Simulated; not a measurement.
# Ag2Br4Si2, r2SCANh: a self-consistent calculation at fixed positions

Program: an electronic-structure code (development build), plane waves with its own PAW datasets. The cell is a known structure type with other elements put in, at an estimated volume. It was generated, and needn't be a real material.

## Input

Lengths are in Å, energies in eV and positions fractional. Keys for the starting density, mixing and convergence are left out.

```yaml
crystal:
  lattice:
    - [0.0, 6.224543, 0.0]
    - [6.224543, 0.0, 0.0]
    - [3.112271, 3.112271, -5.909752]
  atoms:
    - { symbol: Ag, position: [0.0, 0.0, 0.0] }
    - { symbol: Ag, position: [0.75, 0.25, 0.5] }
    - { symbol: Br, position: [0.375, 0.385, 0.75] }
    - { symbol: Br, position: [0.615, 0.125, 0.25] }
    - { symbol: Br, position: [0.875, 0.865, 0.75] }
    - { symbol: Br, position: [0.135, 0.625, 0.25] }
    - { symbol: Si, position: [0.5, 0.5, 0.0] }
    - { symbol: Si, position: [0.25, 0.75, 0.5] }
kpoints:
  mp_grid: { grid: [2, 2, 2], shift: [0, 0, 0] }
magnetization:
  spin_polarized: false
scf:
  occupations: { method: fermi_dirac }
hamiltonian:
  pseudopotentials: { kind: paw }
  xc: r2scanh
basis:
  ecutwfc: 500
```

## Result

The hybrid ran on the mesh above. Its free energy and density were then corrected to a 3×3×3 mesh, by adding the change that an r2SCAN run showed between the two meshes.

- Free energy: -27652.2769 eV per cell, -3456.5346 eV per atom (its zero depends on the PAW datasets)
- Valence electrons: 74
- k-points at the start of the run: 4
- Spin: not polarised

Electrons near each atom are the smooth valence density's integral over a sphere (radii in Å: Ag 1.40, Br 1.40, Si 1.40). The spheres may overlap, only waves up to 11 Å⁻¹ are summed, and the values aren't ionic charges.

| Atom | Electrons |
|---|---|
| Ag 1 | 17.96 |
| Ag 2 | 17.96 |
| Br 3 | 6.15 |
| Br 4 | 6.15 |
| Br 5 | 6.15 |
| Br 6 | 6.15 |
| Si 7 | 2.89 |
| Si 8 | 2.89 |

Long-wave Fourier components of the smooth valence density, as its integral over the cell times exp(-iG·r), in electrons:

| h k l | d, Å | Re | Im |
|---|---|---|---|
| 0 1 0 | 5.508 | 13.5 | -13.5 |
| 0 1 1 | 5.508 | 13.5 | 13.5 |
| 1 0 0 | 5.508 | 13.5 | 13.5 |
| 1 0 1 | 5.508 | 13.5 | -13.5 |
| 1 1 0 | 3.530 | 30.9 | 14.6 |
| 1 1 2 | 3.530 | 30.9 | -14.6 |
| 1 -1 1 | 3.530 | 30.9 | 14.6 |
| 1 -1 -1 | 3.530 | 30.9 | -14.6 |
| 0 1 2 | 3.329 | 12.5 | -12.5 |
| 0 1 -1 | 3.329 | 12.5 | 12.5 |
| 1 0 2 | 3.329 | 12.5 | 12.5 |
| 1 0 -1 | 3.329 | 12.5 | -12.5 |
| 0 2 1 | 3.112 | 16.0 | 0.00 |
| 2 0 1 | 3.112 | 16.0 | 0.00 |

This state isn't known to be the ground state.
